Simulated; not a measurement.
# CrO2HPr2Hg2, a composed functional: a self-consistent calculation at fixed positions

Program: an electronic-structure code (development build), plane waves with its own PAW datasets. The cell is a stack of two films. It was generated, and needn't be a real material.

## Input

Lengths are in Å, energies in eV and positions fractional. Keys for the starting density, mixing and convergence are left out.

```yaml
crystal:
  lattice:
    - [3.264873, 0.000268, 0.031589]
    - [-0.000402, -4.970192, -0.000687]
    - [0.085035, 0.001232, 9.03627]
  atoms:
    - { symbol: Cr, position: [0.123705, 0.89875, 0.110587] }
    - { symbol: O, position: [0.621625, 0.655245, 0.154675] }
    - { symbol: O, position: [0.629873, 0.158723, 0.068136] }
    - { symbol: H, position: [0.628045, 0.358012, 0.09874] }
    - { symbol: Pr, position: [0.12759, 0.18088, 0.452762] }
    - { symbol: Pr, position: [0.119941, 0.676052, 0.80351] }
    - { symbol: Hg, position: [0.619686, 0.675817, 0.45872] }
    - { symbol: Hg, position: [0.61814, 0.189942, 0.803058] }
kpoints:
  mp_grid: { grid: [6, 4, 2], shift: [0.5, 0.0, 0.0] }
magnetization:
  spin_polarized: false
scf:
  occupations: { method: cold, width: 0.0987 }
hamiltonian:
  pseudopotentials: { kind: paw }
  xc: { exchange: r2scan, correlation: pbe }
basis:
  ecutwfc: 500
```

## Result

- Free energy: -46076.8812 eV per cell, -5759.6102 eV per atom (its zero depends on the PAW datasets)
- Energy extrapolated to zero smearing: -46076.8785 eV per cell
- Valence electrons: 93
- k-points at the start of the run: 24
- Spin: not polarised

Electrons near each atom are the smooth valence density's integral over a sphere (radii in Å: Cr 1.40, O 0.95, H 0.66, Pr 1.40, Hg 1.40). The spheres may overlap, only waves up to 11 Å⁻¹ are summed, and the values aren't ionic charges.

| Atom | Electrons |
|---|---|
| Cr 1 | 13.24 |
| O 2 | 5.60 |
| O 3 | 5.82 |
| H 4 | 0.93 |
| Pr 5 | 10.54 |
| Pr 6 | 10.58 |
| Hg 7 | 18.77 |
| Hg 8 | 18.79 |

Long-wave Fourier components of the smooth valence density, as its integral over the cell times exp(-iG·r), in electrons:

| h k l | d, Å | Re | Im |
|---|---|---|---|
| 0 0 1 | 9.035 | 0.15 | 4.33 |
| 0 1 0 | 4.970 | 7.25 | 5.69 |
| 0 0 2 | 4.518 | 5.55 | 7.08 |
| 0 1 -1 | 4.355 | -2.33 | -4.13 |
| 0 1 1 | 4.354 | 25.6 | -7.10 |
| 0 1 -2 | 3.343 | -8.14 | 15.1 |
| 0 1 2 | 3.342 | 6.69 | 0.89 |
| 1 0 0 | 3.264 | -10.9 | 9.75 |
| 1 0 1 | 3.089 | 0.30 | -6.95 |
| 1 0 -1 | 3.052 | 7.29 | 0.80 |
| 0 0 3 | 3.012 | -35.9 | -37.1 |
| 1 -1 0 | 2.729 | 1.75 | -10.2 |
| 1 1 0 | 2.728 | 10.1 | -1.42 |
| 1 0 2 | 2.670 | -5.60 | -5.75 |

This state isn't known to be the ground state.
